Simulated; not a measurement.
# Te8Yb4Co4, PBE: a self-consistent calculation at fixed positions

Program: an electronic-structure code (development build), plane waves with its own PAW datasets. The cell is disordered. It was generated, and needn't be a real material.

## Input

Lengths are in Å, energies in eV and positions fractional. Keys for the starting density, mixing and convergence are left out.

```yaml
crystal:
  lattice:
    - [6.778982, -4.035248, 1.461262]
    - [1.512483, 6.133062, -0.67806]
    - [1.240329, -2.135083, 9.031013]
  atoms:
    - { symbol: Te, position: [0.330701, 0.556239, 0.879618] }
    - { symbol: Te, position: [0.741435, 0.976792, 0.105576] }
    - { symbol: Te, position: [0.32363, 0.085245, 0.872966] }
    - { symbol: Te, position: [0.017047, 0.532363, 0.466582] }
    - { symbol: Te, position: [0.949316, 0.967589, 0.5168] }
    - { symbol: Te, position: [0.228368, 0.199271, 0.648948] }
    - { symbol: Te, position: [0.283012, 0.254115, 0.326925] }
    - { symbol: Te, position: [0.107101, 0.342293, 0.142053] }
    - { symbol: Yb, position: [0.697287, 0.432367, 0.337187] }
    - { symbol: Yb, position: [0.577216, 0.465163, 0.03353] }
    - { symbol: Yb, position: [0.351647, 0.704671, 0.580185] }
    - { symbol: Yb, position: [0.0551, 0.832807, 0.149885] }
    - { symbol: Co, position: [0.940759, 0.306834, 0.927071] }
    - { symbol: Co, position: [0.691522, 0.648044, 0.682132] }
    - { symbol: Co, position: [0.367273, 0.825973, 0.279424] }
    - { symbol: Co, position: [0.686041, 0.22456, 0.683266] }
kpoints:
  mp_grid: { grid: [3, 3, 2], shift: [0.0, 0.5, 0.5] }
magnetization:
  spin_polarized: false
scf:
  occupations: { method: fermi_dirac }
  lower_state_search: "off"
hamiltonian:
  pseudopotentials: { kind: paw }
  xc: pbe
basis:
  ecutwfc: 420
```

## Result

- Free energy: -131518.5499 eV per cell, -8219.9094 eV per atom (its zero depends on the PAW datasets)
- Energy extrapolated to zero smearing: -131518.1064 eV per cell
- Valence electrons: 292
- k-points at the start of the run: 9
- Spin: not polarised

Electrons near each atom are the smooth valence density's integral over a sphere (radii in Å: Te 1.40, Yb 1.40, Co 1.39). The spheres may overlap, only waves up to 11 Å⁻¹ are summed, and the values aren't ionic charges.

| Atom | Electrons |
|---|---|
| Te 1 | 14.25 |
| Te 2 | 14.12 |
| Te 3 | 14.27 |
| Te 4 | 14.24 |
| Te 5 | 14.20 |
| Te 6 | 14.21 |
| Te 7 | 14.28 |
| Te 8 | 14.31 |
| Yb 9 | 22.05 |
| Yb 10 | 22.05 |
| Yb 11 | 22.05 |
| Yb 12 | 22.09 |
| Co 13 | 16.26 |
| Co 14 | 16.29 |
| Co 15 | 16.21 |
| Co 16 | 16.17 |

Long-wave Fourier components of the smooth valence density, as its integral over the cell times exp(-iG·r), in electrons:

| h k l | d, Å | Re | Im |
|---|---|---|---|
| 0 0 1 | 8.408 | -0.65 | -13.0 |
| 1 0 0 | 7.177 | -3.11 | -15.4 |
| 1 0 1 | 6.719 | -2.73 | -16.2 |
| 0 1 0 | 5.938 | -31.7 | -10.8 |
| 1 -1 1 | 5.527 | -7.88 | 7.79 |
| 0 1 -1 | 5.366 | -11.9 | -18.2 |
| 1 -1 0 | 5.145 | 10.7 | -8.76 |
| 1 0 -1 | 4.716 | 2.51 | 23.7 |
| 0 1 1 | 4.459 | 11.9 | -20.3 |
| 1 0 2 | 4.337 | 33.7 | -5.81 |
| 1 -1 2 | 4.226 | 20.3 | 0.85 |
| 0 0 2 | 4.204 | 2.17 | -29.0 |
| 1 1 0 | 4.160 | 36.6 | -29.4 |
| 1 1 1 | 3.827 | 11.9 | 2.24 |

This state isn't known to be the ground state.
